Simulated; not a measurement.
# F6NdRb2Li, PBE: a self-consistent calculation at fixed positions

Program: an electronic-structure code (development build), plane waves with its own PAW datasets. The cell is a known structure type with other elements put in, at an estimated volume. It was generated, and needn't be a real material.

## Input

Lengths are in Å, energies in eV and positions fractional. Keys for the starting density, mixing and convergence are left out.

```yaml
crystal:
  lattice:
    - [0.0, 4.46488461, 4.46488461]
    - [4.46488461, 0.0, 4.46488461]
    - [4.46488461, 4.46488461, 0.0]
  atoms:
    - { symbol: F, position: [0.75, 0.25, 0.25] }
    - { symbol: F, position: [0.25, 0.75, 0.25] }
    - { symbol: F, position: [0.25, 0.75, 0.75] }
    - { symbol: F, position: [0.75, 0.25, 0.75] }
    - { symbol: F, position: [0.25, 0.25, 0.75] }
    - { symbol: F, position: [0.75, 0.75, 0.25] }
    - { symbol: Nd, position: [0.0, 0.0, 0.0] }
    - { symbol: Rb, position: [0.25, 0.25, 0.25] }
    - { symbol: Rb, position: [0.75, 0.75, 0.75] }
    - { symbol: Li, position: [0.5, 0.5, 0.5] }
kpoints:
  mp_grid: { grid: [4, 4, 4], shift: [0.0, 0.0, 0.0] }
magnetization:
  spin_polarized: true
scf:
  occupations: { method: fermi_dirac, width: 0.0526 }
hamiltonian:
  pseudopotentials: { kind: paw }
  xc: pbe
basis:
  ecutwfc: 420
```

## Result

- Free energy: -18936.3194 eV per cell, -1893.6319 eV per atom (its zero depends on the PAW datasets)
- Energy extrapolated to zero smearing: -18936.3193 eV per cell
- Valence electrons: 77
- k-points at the start of the run: 8
- Spin: collinear
- Total spin moment of the cell: about 3.0 μB

Electrons near each atom are the smooth valence density's integral over a sphere (radii in Å: F 0.96, Nd 1.40, Rb 1.40, Li 1.40). The spheres may overlap, only waves up to 11 Å⁻¹ are summed, and the values aren't ionic charges. The spin moments are the program's own, from other spheres that don't overlap.

| Atom | Electrons | Spin moment, μB |
|---|---|---|
| F 1 | 6.70 | -0.01 |
| F 2 | 6.70 | -0.01 |
| F 3 | 6.70 | -0.01 |
| F 4 | 6.70 | -0.01 |
| F 5 | 6.70 | -0.01 |
| F 6 | 6.70 | -0.01 |
| Nd 7 | 11.72 | 2.85 |
| Rb 8 | 7.45 | 0.00 |
| Rb 9 | 7.45 | 0.00 |
| Li 10 | 2.62 | 0.00 |

Long-wave Fourier components of the smooth valence density, as its integral over the cell times exp(-iG·r), in electrons:

| h k l | d, Å | Re | Im |
|---|---|---|---|
| 0 1 0 | 5.156 | 7.95 | 0.00 |
| 1 0 0 | 5.156 | 7.95 | 0.00 |
| 1 1 1 | 5.156 | 7.95 | 0.00 |
| 0 0 1 | 5.156 | 7.95 | 0.00 |
| 0 1 1 | 4.465 | 12.4 | 0.00 |
| 1 0 1 | 4.465 | 12.4 | 0.00 |
| 1 1 0 | 4.465 | 12.4 | 0.00 |
| 1 2 1 | 3.157 | 6.38 | 0.00 |
| 1 -1 0 | 3.157 | 6.38 | 0.00 |
| 2 1 1 | 3.157 | 6.38 | 0.00 |
| 0 1 -1 | 3.157 | 6.38 | 0.00 |
| 1 0 -1 | 3.157 | 6.38 | 0.00 |
| 1 1 2 | 3.157 | 6.38 | 0.00 |
| 0 2 1 | 2.692 | 4.03 | 0.00 |

This state isn't known to be the ground state. An open f shell has many self-consistent states, and a run often ends in a higher one.
